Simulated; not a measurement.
# F8Cs2As2, r2SCAN: a self-consistent calculation at fixed positions

Program: an electronic-structure code (development build), plane waves with its own PAW datasets. The cell matches entry 7117910 of the Crystallography Open Database, at 1.002 times its volume per atom.

## Input

Lengths are in Å, energies in eV and positions fractional. Keys for the starting density, mixing and convergence are left out.

```yaml
crystal:
  lattice:
    - [6.599916, 0.0, 0.0]
    - [0.0, 4.874749, 0.0]
    - [-3.171833, 0.0, 7.88222]
  atoms:
    - { symbol: F, position: [0.5457, 0.956, 0.704] }
    - { symbol: F, position: [0.4543, 0.456, 0.296] }
    - { symbol: Cs, position: [0.09711, 0.7934, 0.78213] }
    - { symbol: Cs, position: [0.90289, 0.2934, 0.21787] }
    - { symbol: F, position: [0.494, 0.3642, 0.8738] }
    - { symbol: F, position: [0.506, 0.8642, 0.1262] }
    - { symbol: As, position: [0.54168, 0.2912, 0.68915] }
    - { symbol: As, position: [0.45832, 0.7912, 0.31085] }
    - { symbol: F, position: [0.8398, 0.315, 0.8337] }
    - { symbol: F, position: [0.1602, 0.815, 0.1663] }
    - { symbol: F, position: [0.2339, 0.283, 0.5867] }
    - { symbol: F, position: [0.7661, 0.783, 0.4133] }
kpoints:
  mp_grid: { grid: [3, 4, 3], shift: [0.0, 0.5, 0.0] }
magnetization:
  spin_polarized: false
scf:
  occupations: { method: methfessel_paxton, width: 0.0857 }
  lower_state_search: "off"
hamiltonian:
  pseudopotentials: { kind: paw }
  xc: r2scan
basis:
  ecutwfc: 500
```

## Result

- Free energy: -27586.2303 eV per cell, -2298.8525 eV per atom (its zero depends on the PAW datasets)
- Energy extrapolated to zero smearing: -27586.2303 eV per cell
- Valence electrons: 104
- k-points at the start of the run: 10
- Spin: not polarised

Electrons near each atom are the smooth valence density's integral over a sphere (radii in Å: F 0.96, Cs 1.40, As 1.40). The spheres may overlap, only waves up to 11 Å⁻¹ are summed, and the values aren't ionic charges.

| Atom | Electrons |
|---|---|
| F 1 | 6.86 |
| F 2 | 6.86 |
| Cs 3 | 6.69 |
| Cs 4 | 6.69 |
| F 5 | 6.79 |
| F 6 | 6.79 |
| As 7 | 15.77 |
| As 8 | 15.77 |
| F 9 | 6.75 |
| F 10 | 6.75 |
| F 11 | 6.75 |
| F 12 | 6.75 |

Long-wave Fourier components of the smooth valence density, as the integral over the cell of the density times exp(-iG·r), in electrons:

| h k l | d, Å | Re | Im |
|---|---|---|---|
| 0 0 1 | 7.882 | -6.50 | 0.00 |
| 1 0 0 | 6.123 | -31.9 | 0.00 |
| 1 0 -1 | 6.052 | 13.4 | 0.00 |
| 0 1 1 | 4.146 | 31.2 | -3.15 |
| 0 1 -1 | 4.146 | -31.2 | 3.15 |
| 1 0 1 | 4.144 | 1.21 | 0.00 |
| 1 0 -2 | 4.079 | 27.3 | 0.00 |
| 0 0 2 | 3.941 | -35.3 | 0.00 |
| 1 1 0 | 3.814 | 6.76 | -0.97 |
| 1 -1 0 | 3.814 | -6.76 | -0.97 |
| 1 1 -1 | 3.796 | 37.5 | -4.38 |
| 1 -1 -1 | 3.796 | -37.5 | -4.38 |
| 2 0 -1 | 3.300 | -7.59 | 0.00 |
| 1 1 1 | 3.157 | -7.70 | -4.83 |

This state isn't known to be the ground state.
